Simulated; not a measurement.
# OCNH3, a composed functional: a self-consistent calculation at fixed positions

Program: an electronic-structure code (development build), plane waves with its own PAW datasets. The system is an isolated atom, molecule or cluster in a periodic box.

## Input

Lengths are in Å, energies in eV and positions fractional. Keys for the starting density, mixing and convergence are left out.

```yaml
crystal:
  lattice:
    - [11.956547, 0.0, 0.0]
    - [0.0, 10.655492, 0.0]
    - [0.0, 0.0, 11.731262]
  atoms:
    - { symbol: O, position: [0.550976653, 0.563541857, 0.417163855] }
    - { symbol: C, position: [0.471531088, 0.490624807, 0.476154769] }
    - { symbol: "N", position: [0.496616275, 0.436458143, 0.572445282] }
    - { symbol: H, position: [0.611035198, 0.505564201, 0.396434437] }
    - { symbol: H, position: [0.388964802, 0.478473514, 0.439177915] }
    - { symbol: H, position: [0.573045024, 0.449375444, 0.603565563] }
kpoints:
  mp_grid: { grid: [1, 1, 1], shift: [0.0, 0.0, 0.0] }
magnetization:
  spin_polarized: false
scf:
  occupations: { method: fermi_dirac }
  lower_state_search: "off"
hamiltonian:
  pseudopotentials: { kind: paw }
  xc: { exchange: { rpbe: 0.63, slater: 0.37 }, correlation: lyp }
basis:
  ecutwfc: 420
```

## Result

- Free energy: -1233.5875 eV per cell, -205.5979 eV per atom (its zero depends on the PAW datasets)
- Energy extrapolated to zero smearing: -1233.5875 eV per cell
- Valence electrons: 18
- k-points at the start of the run: 1
- Spin: not polarised

Electrons near each atom are the smooth valence density's integral over a sphere (radii in Å: O 0.95, C 1.06, N 1.02, H 0.66). The spheres may overlap, only waves up to 11 Å⁻¹ are summed, and the values aren't ionic charges.

| Atom | Electrons |
|---|---|
| O 1 | 5.93 |
| C 2 | 4.85 |
| N 3 | 5.34 |
| H 4 | 1.01 |
| H 5 | 0.87 |
| H 6 | 1.00 |

Long-wave Fourier components of the smooth valence density, as its integral over the cell times exp(-iG·r), in electrons:

| h k l | d, Å | Re | Im |
|---|---|---|---|
| 1 0 0 | 11.957 | -16.7 | 1.37 |
| 0 0 1 | 11.731 | -15.7 | -1.58 |
| 0 1 0 | 10.655 | -16.3 | -0.18 |
| 1 0 1 | 8.374 | 15.3 | 0.27 |
| 1 0 -1 | 8.374 | 13.7 | -2.30 |
| 1 1 0 | 7.955 | 14.3 | -0.95 |
| 1 -1 0 | 7.955 | 16.0 | -1.43 |
| 0 1 1 | 7.888 | 16.4 | 1.74 |
| 0 1 -1 | 7.888 | 12.1 | -1.29 |
| 1 1 1 | 6.584 | -15.2 | -0.20 |
| 1 1 -1 | 6.584 | -9.73 | 1.40 |
| 1 -1 1 | 6.584 | -12.6 | -0.52 |
| 1 -1 -1 | 6.584 | -15.3 | 2.81 |
| 2 0 0 | 5.978 | 13.2 | -2.43 |

This state isn't known to be the ground state.
